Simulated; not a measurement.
# Mn2As4, PBE0: a self-consistent calculation at fixed positions

Program: an electronic-structure code (development build), plane waves with its own PAW datasets. The cell is a known structure type with other elements put in, at an estimated volume. It was generated, and needn't be a real material.

## Input

Lengths are in Å, energies in eV and positions fractional. Keys for the starting density, mixing and convergence are left out.

```yaml
crystal:
  lattice:
    - [0.0, 3.21915859, 0.0]
    - [4.42244165, -1.6095793, 0.0]
    - [-0.73218303, 1.6095793, -6.56252772]
  atoms:
    - { symbol: Mn, position: [0.8452, 0.3922, 0.7018], spin: 4.5 }
    - { symbol: Mn, position: [0.1548, 0.6078, 0.2982], spin: 4.5 }
    - { symbol: As, position: [0.1665, 0.2568, 0.9688] }
    - { symbol: As, position: [0.8785, 0.7432, 0.0312] }
    - { symbol: As, position: [0.5933, 0.8021, 0.6067] }
    - { symbol: As, position: [0.3979, 0.1979, 0.3933] }
kpoints:
  mp_grid: { grid: [6, 4, 3], shift: [0, 0, 0] }
magnetization:
  spin_polarized: true
scf:
  occupations: { method: fermi_dirac }
hamiltonian:
  pseudopotentials: { kind: paw }
  xc: pbe0
basis:
  ecutwfc: 420
```

## Result

- Free energy: -27224.5905 eV per cell, -4537.4318 eV per atom (its zero depends on the PAW datasets)
- Energy extrapolated to zero smearing: -27224.5816 eV per cell
- Valence electrons: 90
- k-points at the start of the run: 38
- Spin: collinear
- Total spin moment of the cell: about 5.4 μB

Electrons near each atom are the smooth valence density's integral over a sphere (radii in Å: Mn 1.40, As 1.40). The spheres may overlap, only waves up to 11 Å⁻¹ are summed, and the values aren't ionic charges. The spin moments are the program's own, from other spheres that don't overlap.

| Atom | Electrons | Spin moment, μB |
|---|---|---|
| Mn 1 | 14.64 | 3.42 |
| Mn 2 | 14.64 | 3.42 |
| As 3 | 14.33 | -0.17 |
| As 4 | 14.33 | -0.17 |
| As 5 | 14.17 | -0.29 |
| As 6 | 14.17 | -0.29 |

Long-wave Fourier components of the smooth valence density, as its integral over the cell times exp(-iG·r), in electrons:

| h k l | d, Å | Re | Im |
|---|---|---|---|
| 0 0 1 | 6.562 | -2.83 | 0.00 |
| 0 1 0 | 4.395 | -12.6 | 0.00 |
| 0 1 -1 | 3.855 | -6.35 | 0.00 |
| 0 1 1 | 3.478 | 3.63 | 0.00 |
| 0 0 2 | 3.281 | 6.39 | 0.00 |
| 1 0 0 | 2.971 | 7.52 | -2.18 |
| 1 -1 1 | 2.971 | 7.51 | -2.18 |
| 1 0 1 | 2.921 | 0.82 | -1.95 |
| 1 -1 0 | 2.921 | 0.82 | -1.95 |
| 0 1 -2 | 2.781 | -4.45 | 0.00 |
| 1 0 -1 | 2.533 | 37.1 | -0.63 |
| 1 -1 2 | 2.533 | 37.2 | -0.63 |
| 0 1 2 | 2.500 | 28.7 | 0.00 |
| 1 0 2 | 2.444 | 21.4 | -1.94 |

This state isn't known to be the ground state.
